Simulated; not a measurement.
# YH2, a composed functional: a self-consistent calculation at fixed positions

Program: an electronic-structure code (development build), plane waves with its own PAW datasets. The system is an isolated atom, molecule or cluster in a periodic box.

## Input

Lengths are in Å, energies in eV and positions fractional. Keys for the starting density, mixing and convergence are left out.

```yaml
crystal:
  lattice:
    - [9.044813, 0.0, 0.0]
    - [0.0, 11.388443, 0.0]
    - [0.0, 0.0, 8.431157]
  atoms:
    - { symbol: "Y", position: [0.42768207, 0.506522699, 0.541189379] }
    - { symbol: H, position: [0.57231793, 0.660330692, 0.458810621] }
    - { symbol: H, position: [0.547672068, 0.339669308, 0.467326802] }
kpoints:
  mp_grid: { grid: [1, 1, 1], shift: [0.0, 0.0, 0.0] }
magnetization:
  spin_polarized: false
scf:
  occupations: { method: fermi_dirac }
  lower_state_search: "off"
hamiltonian:
  pseudopotentials: { kind: paw }
  xc: { exchange: { rpw86: 0.2, slater: 0.8 }, correlation: pbe }
basis:
  ecutwfc: 420
```

## Result

- Free energy: -3763.9241 eV per cell, -1254.6414 eV per atom (its zero depends on the PAW datasets)
- Energy extrapolated to zero smearing: -3763.8501 eV per cell
- Valence electrons: 13
- k-points at the start of the run: 1
- Spin: not polarised

Electrons near each atom are the smooth valence density's integral over a sphere (radii in Å: Y 1.40, H 0.66). The spheres may overlap, only waves up to 11 Å⁻¹ are summed, and the values aren't ionic charges.

| Atom | Electrons |
|---|---|
| Y 1 | 8.66 |
| H 2 | 0.55 |
| H 3 | 0.55 |

Long-wave Fourier components of the smooth valence density, as its integral over the cell times exp(-iG·r), in electrons:

| h k l | d, Å | Re | Im |
|---|---|---|---|
| 0 1 0 | 11.388 | -11.1 | 0.40 |
| 1 0 0 | 9.045 | -10.7 | -3.22 |
| 0 0 1 | 8.431 | -11.3 | 1.79 |
| 1 1 0 | 7.083 | 9.14 | 3.16 |
| 1 -1 0 | 7.083 | 9.12 | 3.70 |
| 0 1 1 | 6.776 | 9.60 | -2.26 |
| 0 1 -1 | 6.776 | 9.68 | 1.60 |
| 1 0 1 | 6.167 | 10.5 | 1.29 |
| 1 0 -1 | 6.167 | 8.31 | 4.23 |
| 0 2 0 | 5.694 | 7.30 | -0.68 |
| 1 1 1 | 5.423 | -8.99 | -1.06 |
| 1 1 -1 | 5.423 | -7.10 | -4.42 |
| 1 -1 1 | 5.423 | -9.05 | -1.67 |
| 1 -1 -1 | 5.423 | -7.01 | -4.70 |

This state isn't known to be the ground state.
